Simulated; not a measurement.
# BeCl4, r2SCAN: a self-consistent calculation at fixed positions

Program: an electronic-structure code (development build), plane waves with its own PAW datasets. The system is an isolated atom, molecule or cluster in a periodic box.

## Input

Lengths are in Å, energies in eV and positions fractional. Keys for the starting density, mixing and convergence are left out.

```yaml
crystal:
  lattice:
    - [13.82856, 0.0, 0.0]
    - [0.0, 13.68829, 0.0]
    - [0.0, 0.0, 13.856738]
  atoms:
    - { symbol: Be, position: [0.526310476, 0.524267199, 0.524944049] }
    - { symbol: Cl, position: [0.527087184, 0.560001716, 0.391237361] }
    - { symbol: Cl, position: [0.392034555, 0.543247289, 0.57280952] }
    - { symbol: Cl, position: [0.607965445, 0.60394808, 0.608762639] }
    - { symbol: Cl, position: [0.559648711, 0.39605192, 0.538753472] }
kpoints:
  mp_grid: { grid: [1, 1, 1], shift: [0.0, 0.0, 0.0] }
magnetization:
  spin_polarized: false
scf:
  occupations: { method: fermi_dirac }
  lower_state_search: "off"
hamiltonian:
  pseudopotentials: { kind: paw }
  xc: r2scan
basis:
  ecutwfc: 500
```

## Result

- Free energy: -4429.6969 eV per cell, -885.9394 eV per atom (its zero depends on the PAW datasets)
- Energy extrapolated to zero smearing: -4429.4932 eV per cell
- Valence electrons: 30
- k-points at the start of the run: 1
- Spin: not polarised

Electrons near each atom are the smooth valence density's integral over a sphere (radii in Å: Be 1.31, Cl 1.28). The spheres may overlap, only waves up to 11 Å⁻¹ are summed, and the values aren't ionic charges.

| Atom | Electrons |
|---|---|
| Be 1 | 3.36 |
| Cl 2 | 6.12 |
| Cl 3 | 6.08 |
| Cl 4 | 6.10 |
| Cl 5 | 6.17 |

Long-wave Fourier components of the smooth valence density, as its integral over the cell times exp(-iG·r), in electrons:

| h k l | d, Å | Re | Im |
|---|---|---|---|
| 0 0 1 | 13.857 | -25.0 | 4.91 |
| 1 0 0 | 13.829 | -25.3 | 3.93 |
| 0 1 0 | 13.688 | -25.4 | 4.59 |
| 1 0 1 | 9.788 | 20.4 | -6.09 |
| 1 0 -1 | 9.788 | 21.8 | 0.16 |
| 0 1 1 | 9.738 | 20.3 | -6.67 |
| 0 1 -1 | 9.738 | 22.0 | 0.81 |
| 1 1 0 | 9.728 | 21.1 | -5.91 |
| 1 -1 0 | 9.728 | 21.8 | 0.88 |
| 1 1 1 | 7.962 | -17.6 | 5.68 |
| 1 1 -1 | 7.962 | -18.3 | 2.08 |
| 1 -1 1 | 7.962 | -17.8 | 2.52 |
| 1 -1 -1 | 7.962 | -17.7 | -2.97 |
| 0 0 2 | 6.928 | 13.0 | -8.16 |

This state isn't known to be the ground state.
